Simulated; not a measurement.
# Ce2Cr2Ge6, PBE: a self-consistent calculation at fixed positions

Program: an electronic-structure code (development build), plane waves with its own PAW datasets. The cell matches entry 4002000 of the Crystallography Open Database, at 1.043 times its volume per atom.

## Input

Lengths are in Å, energies in eV and positions fractional. Keys for the starting density, mixing and convergence are left out.

```yaml
crystal:
  lattice:
    - [6.236271, 0.0, 0.0]
    - [-3.118136, 5.400773, 0.0]
    - [0.0, 0.0, 5.80247]
  atoms:
    - { symbol: Ce, position: [0.3333, 0.6667, 0.75] }
    - { symbol: Ce, position: [0.6666, 0.3333, 0.25] }
    - { symbol: Cr, position: [0.0, 0.0, 0.0] }
    - { symbol: Cr, position: [0.0, 0.0, 0.5] }
    - { symbol: Ge, position: [0.19308, 0.3862, 0.25] }
    - { symbol: Ge, position: [0.80688, 0.19308, 0.75] }
    - { symbol: Ge, position: [0.6138, 0.80688, 0.25] }
    - { symbol: Ge, position: [0.80692, 0.6138, 0.75] }
    - { symbol: Ge, position: [0.19312, 0.80692, 0.25] }
    - { symbol: Ge, position: [0.3862, 0.19312, 0.75] }
kpoints:
  mp_grid: { grid: [4, 4, 3], shift: [0.0, 0.0, 0.0] }
magnetization:
  spin_polarized: false
scf:
  occupations: { method: fermi_dirac }
  lower_state_search: "off"
hamiltonian:
  pseudopotentials: { kind: paw }
  xc: pbe
basis:
  ecutwfc: 420
```

## Result

- Free energy: -45680.5341 eV per cell, -4568.0534 eV per atom (its zero depends on the PAW datasets)
- Energy extrapolated to zero smearing: -45680.2589 eV per cell
- Valence electrons: 136
- k-points at the start of the run: 20
- Spin: not polarised

Electrons near each atom are the smooth valence density's integral over a sphere (radii in Å: Ce 1.40, Cr 1.40, Ge 1.40). The spheres may overlap, only waves up to 11 Å⁻¹ are summed, and the values aren't ionic charges.

| Atom | Electrons |
|---|---|
| Ce 1 | 9.36 |
| Ce 2 | 9.36 |
| Cr 3 | 13.49 |
| Cr 4 | 13.49 |
| Ge 5 | 13.07 |
| Ge 6 | 13.07 |
| Ge 7 | 13.07 |
| Ge 8 | 13.07 |
| Ge 9 | 13.07 |
| Ge 10 | 13.07 |

Long-wave Fourier components of the smooth valence density, as its integral over the cell times exp(-iG·r), in electrons:

| h k l | d, Å | Re | Im |
|---|---|---|---|
| 0 1 0 | 5.401 | 14.5 | 0.00 |
| 1 -1 0 | 5.401 | 14.5 | 0.00 |
| 1 0 0 | 5.401 | 14.5 | 0.00 |
| 0 1 1 | 3.953 | 15.4 | 0.00 |
| 0 1 -1 | 3.953 | -15.4 | 0.00 |
| 1 -1 1 | 3.953 | 15.4 | 0.00 |
| 1 -1 -1 | 3.953 | -15.4 | 0.00 |
| 1 0 1 | 3.953 | -15.4 | 0.00 |
| 1 0 -1 | 3.953 | 15.4 | 0.00 |
| 1 -2 0 | 3.118 | 13.9 | 0.00 |
| 1 1 0 | 3.118 | 13.9 | 0.00 |
| 2 -1 0 | 3.118 | 13.9 | 0.01 |
| 0 0 2 | 2.901 | -46.9 | 0.00 |
| 0 2 0 | 2.700 | -11.1 | 0.00 |

This state isn't known to be the ground state.
